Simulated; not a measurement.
# HoN, PBE with spin-orbit coupling: a self-consistent calculation at fixed positions

Program: an electronic-structure code (development build), plane waves with its own PAW datasets. The cell is a known structure type with other elements put in, then strained and with its atoms displaced. It was generated, and needn't be a real material.

## Input

Lengths are in Å, energies in eV and positions fractional. Keys for the starting density, mixing and convergence are left out.

```yaml
crystal:
  lattice:
    - [-0.030337, 2.509821, 2.409975]
    - [2.342006, 0.04243, 2.337207]
    - [2.327109, 2.422156, 0.057327]
  atoms:
    - { symbol: Ho, position: [0.032083, 0.006121, 0.944646], spin: 4, spin_axis: [0.69272, 0.72101, 0.01706] }
    - { symbol: "N", position: [0.464041, 0.544102, 0.524905] }
kpoints:
  mp_grid: { grid: [6, 7, 7], shift: [0.5, 0.5, 0.5] }
magnetization:
  noncollinear: true
  spin_orbit: true
scf:
  occupations: { method: fermi_dirac }
hamiltonian:
  pseudopotentials: { kind: paw_fr }
  xc: pbe
basis:
  ecutwfc: 420
```

## Result

- Free energy: -11719.0645 eV per cell, -5859.5322 eV per atom (its zero depends on the PAW datasets)
- Energy extrapolated to zero smearing: -11719.0536 eV per cell
- Valence electrons: 26
- k-points at the start of the run: 294
- Spin: spinor wavefunctions
- Total spin moment of the cell: about (2.9, 0.9, -2.3) μB

Electrons near each atom are the smooth valence density's integral over a sphere (radii in Å: Ho 1.40, N 1.02). The spheres may overlap, only waves up to 11 Å⁻¹ are summed, and the values aren't ionic charges. The spin moments are the program's own, under a smooth weight round each atom that overlaps its neighbours', so an atom can show some of a neighbour's spin and they needn't add up to the total.

| Atom | Electrons | Spin moment (x, y, z), μB |
|---|---|---|
| Ho 1 | 19.22 | 2.72, 0.85, -2.16 |
| N 2 | 4.94 | 0.14, 0.05, -0.12 |

Long-wave Fourier components of the smooth valence density, as its integral over the cell times exp(-iG·r), in electrons:

| h k l | d, Å | Re | Im |
|---|---|---|---|
| 1 0 0 | 2.818 | 9.38 | -3.34 |
| 1 1 1 | 2.771 | 9.45 | 2.05 |
| 0 1 0 | 2.707 | 9.42 | 0.40 |
| 0 0 1 | 2.686 | 8.56 | 4.74 |
| 1 0 1 | 2.442 | 14.2 | 1.87 |
| 0 1 1 | 2.349 | 13.0 | 2.16 |
| 1 1 0 | 2.342 | 13.4 | -2.74 |
| 2 1 1 | 1.738 | 9.11 | -0.67 |
| 1 -1 0 | 1.709 | 8.58 | -0.48 |
| 1 1 2 | 1.677 | 7.76 | 2.65 |
| 1 0 -1 | 1.664 | 7.31 | -3.18 |
| 1 2 1 | 1.654 | 8.17 | -0.15 |
| 0 1 -1 | 1.646 | 7.79 | -2.78 |
| 2 0 1 | 1.493 | 4.91 | -0.60 |

This state isn't known to be the ground state. An open f shell has many self-consistent states, and a run often ends in a higher one.
